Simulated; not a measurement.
# La6Ge6Br4, r2SCAN: a self-consistent calculation at fixed positions

Program: an electronic-structure code (development build), plane waves with its own PAW datasets. The cell is strained, with displaced atoms. It was generated, and needn't be a real material.

## Input

Lengths are in Å, energies in eV and positions fractional. Keys for the starting density, mixing and convergence are left out.

```yaml
crystal:
  lattice:
    - [0.024955, 4.260368, -0.033528]
    - [9.110275, -2.076475, 0.064535]
    - [1.430545, 0.092376, -10.648651]
  atoms:
    - { symbol: La, position: [0.682551, 0.361419, 0.84576] }
    - { symbol: La, position: [0.31275, 0.649371, 0.138932] }
    - { symbol: Ge, position: [0.092543, 0.180953, 0.717941] }
    - { symbol: Ge, position: [0.938569, 0.815876, 0.279218] }
    - { symbol: La, position: [0.470926, 0.936482, 0.832408] }
    - { symbol: La, position: [0.514614, 0.0588, 0.177172] }
    - { symbol: La, position: [0.360169, 0.767454, 0.49298] }
    - { symbol: La, position: [0.604286, 0.218833, 0.512851] }
    - { symbol: Ge, position: [0.972518, 0.945926, 0.61204] }
    - { symbol: Ge, position: [0.014368, 0.045225, 0.375897] }
    - { symbol: Br, position: [0.280168, 0.595032, 0.871455] }
    - { symbol: Br, position: [0.708275, 0.39744, 0.12458] }
    - { symbol: Ge, position: [0.081422, 0.135924, 0.953627] }
    - { symbol: Ge, position: [0.938835, 0.864114, 0.050467] }
    - { symbol: Br, position: [0.772518, 0.544312, 0.60851] }
    - { symbol: Br, position: [0.235799, 0.458413, 0.390348] }
kpoints:
  mp_grid: { grid: [4, 2, 2], shift: [0.5, 0.0, 0.0] }
magnetization:
  spin_polarized: false
scf:
  occupations: { method: fermi_dirac }
  lower_state_search: "off"
hamiltonian:
  pseudopotentials: { kind: paw }
  xc: r2scan
basis:
  ecutwfc: 500
```

## Result

- Free energy: -74598.8728 eV per cell, -4662.4296 eV per atom (its zero depends on the PAW datasets)
- Energy extrapolated to zero smearing: -74598.7961 eV per cell
- Valence electrons: 178
- k-points at the start of the run: 8
- Spin: not polarised

Electrons near each atom are the smooth valence density's integral over a sphere (radii in Å: La 1.40, Ge 1.40, Br 1.40). The spheres may overlap, only waves up to 11 Å⁻¹ are summed, and the values aren't ionic charges.

| Atom | Electrons |
|---|---|
| La 1 | 8.24 |
| La 2 | 8.24 |
| Ge 3 | 13.19 |
| Ge 4 | 13.24 |
| La 5 | 8.27 |
| La 6 | 8.27 |
| La 7 | 8.20 |
| La 8 | 8.20 |
| Ge 9 | 13.13 |
| Ge 10 | 13.16 |
| Br 11 | 6.21 |
| Br 12 | 6.19 |
| Ge 13 | 13.16 |
| Ge 14 | 13.24 |
| Br 15 | 6.23 |
| Br 16 | 6.18 |

Long-wave Fourier components of the smooth valence density, as the integral over the cell of the density times exp(-iG·r), in electrons:

| h k l | d, Å | Re | Im |
|---|---|---|---|
| 0 0 1 | 10.655 | 1.23 | -0.42 |
| 0 1 0 | 9.048 | 40.4 | 1.45 |
| 0 1 1 | 7.378 | 19.9 | -1.89 |
| 0 1 -1 | 6.499 | -26.1 | 1.80 |
| 0 0 2 | 5.327 | 3.87 | -1.21 |
| 0 1 2 | 4.871 | 12.0 | 0.98 |
| 0 2 0 | 4.524 | 5.25 | 0.19 |
| 0 2 1 | 4.370 | 3.04 | 0.01 |
| 0 1 -2 | 4.354 | -8.98 | 1.50 |
| 1 0 0 | 4.155 | 35.9 | -4.08 |
| 1 -1 0 | 4.138 | 31.2 | -4.36 |
| 0 2 -1 | 3.985 | -10.7 | 0.71 |
| 1 0 1 | 3.931 | 1.06 | -3.33 |
| 1 -1 -1 | 3.875 | 4.73 | -1.14 |

This state isn't known to be the ground state.
